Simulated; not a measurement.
# Pr2Pd2K2P6, r2SCAN: a self-consistent calculation at fixed positions

Program: an electronic-structure code (development build), plane waves with its own PAW datasets. The cell is a known structure type with other elements put in, at an estimated volume. It was generated, and needn't be a real material.

## Input

Lengths are in Å, energies in eV and positions fractional. Keys for the starting density, mixing and convergence are left out.

```yaml
crystal:
  lattice:
    - [0.0, 4.290876, 0.0]
    - [7.189407, -2.145438, 0.0]
    - [2.094079, 0.0, -7.729897]
  atoms:
    - { symbol: Pr, position: [0.65052, 0.30104, 0.91897] }
    - { symbol: Pr, position: [0.34948, 0.69896, 0.08103] }
    - { symbol: Pd, position: [0.00665, 0.0133, 0.22254] }
    - { symbol: Pd, position: [0.99335, 0.9867, 0.77746] }
    - { symbol: K, position: [0.35751, 0.71502, 0.56441] }
    - { symbol: K, position: [0.64249, 0.28498, 0.43559] }
    - { symbol: P, position: [0.8322, 0.6644, 0.867] }
    - { symbol: P, position: [0.1678, 0.3356, 0.133] }
    - { symbol: P, position: [0.4938, 0.9876, 0.8011] }
    - { symbol: P, position: [0.5062, 0.0124, 0.1989] }
    - { symbol: P, position: [0.1515, 0.303, 0.7199] }
    - { symbol: P, position: [0.8485, 0.697, 0.2801] }
kpoints:
  mp_grid: { grid: [5, 3, 3], shift: [0.5, 0.5, 0.0] }
magnetization:
  spin_polarized: false
scf:
  occupations: { method: methfessel_paxton, width: 0.0111 }
  lower_state_search: standard
hamiltonian:
  pseudopotentials: { kind: paw }
  xc: r2scan
basis:
  ecutwfc: 500
```

## Result

- Free energy: -35511.3770 eV per cell, -2959.2814 eV per atom (its zero depends on the PAW datasets)
- Energy extrapolated to zero smearing: -35511.3768 eV per cell
- Valence electrons: 110
- k-points at the start of the run: 23
- Spin: not polarised

Electrons near each atom are the smooth valence density's integral over a sphere (radii in Å: Pr 1.40, Pd 1.40, K 1.40, P 1.39). The spheres may overlap, only waves up to 11 Å⁻¹ are summed, and the values aren't ionic charges.

| Atom | Electrons |
|---|---|
| Pr 1 | 10.77 |
| Pr 2 | 10.77 |
| Pd 3 | 18.07 |
| Pd 4 | 18.07 |
| K 5 | 7.93 |
| K 6 | 7.93 |
| P 7 | 4.83 |
| P 8 | 4.83 |
| P 9 | 5.26 |
| P 10 | 5.26 |
| P 11 | 4.81 |
| P 12 | 4.81 |

Long-wave Fourier components of the smooth valence density, as its integral over the cell times exp(-iG·r), in electrons:

| h k l | d, Å | Re | Im |
|---|---|---|---|
| 0 0 1 | 7.730 | 17.5 | 0.00 |
| 0 1 0 | 6.939 | 23.7 | 0.00 |
| 0 1 1 | 6.003 | 5.91 | 0.00 |
| 0 1 -1 | 4.600 | 1.13 | 0.00 |
| 1 0 0 | 4.099 | 11.3 | 0.00 |
| 1 -1 0 | 4.099 | 11.3 | 0.00 |
| 0 0 2 | 3.865 | -19.3 | 0.00 |
| 0 1 2 | 3.829 | -18.9 | 0.00 |
| 1 0 1 | 3.743 | 1.36 | 0.00 |
| 1 -1 -1 | 3.743 | 1.36 | 0.00 |
| 0 2 1 | 3.529 | -1.75 | 0.00 |
| 1 0 -1 | 3.511 | 5.55 | 0.00 |
| 1 -1 1 | 3.511 | 5.55 | 0.00 |
| 0 2 0 | 3.470 | 3.07 | 0.00 |

This state isn't known to be the ground state.
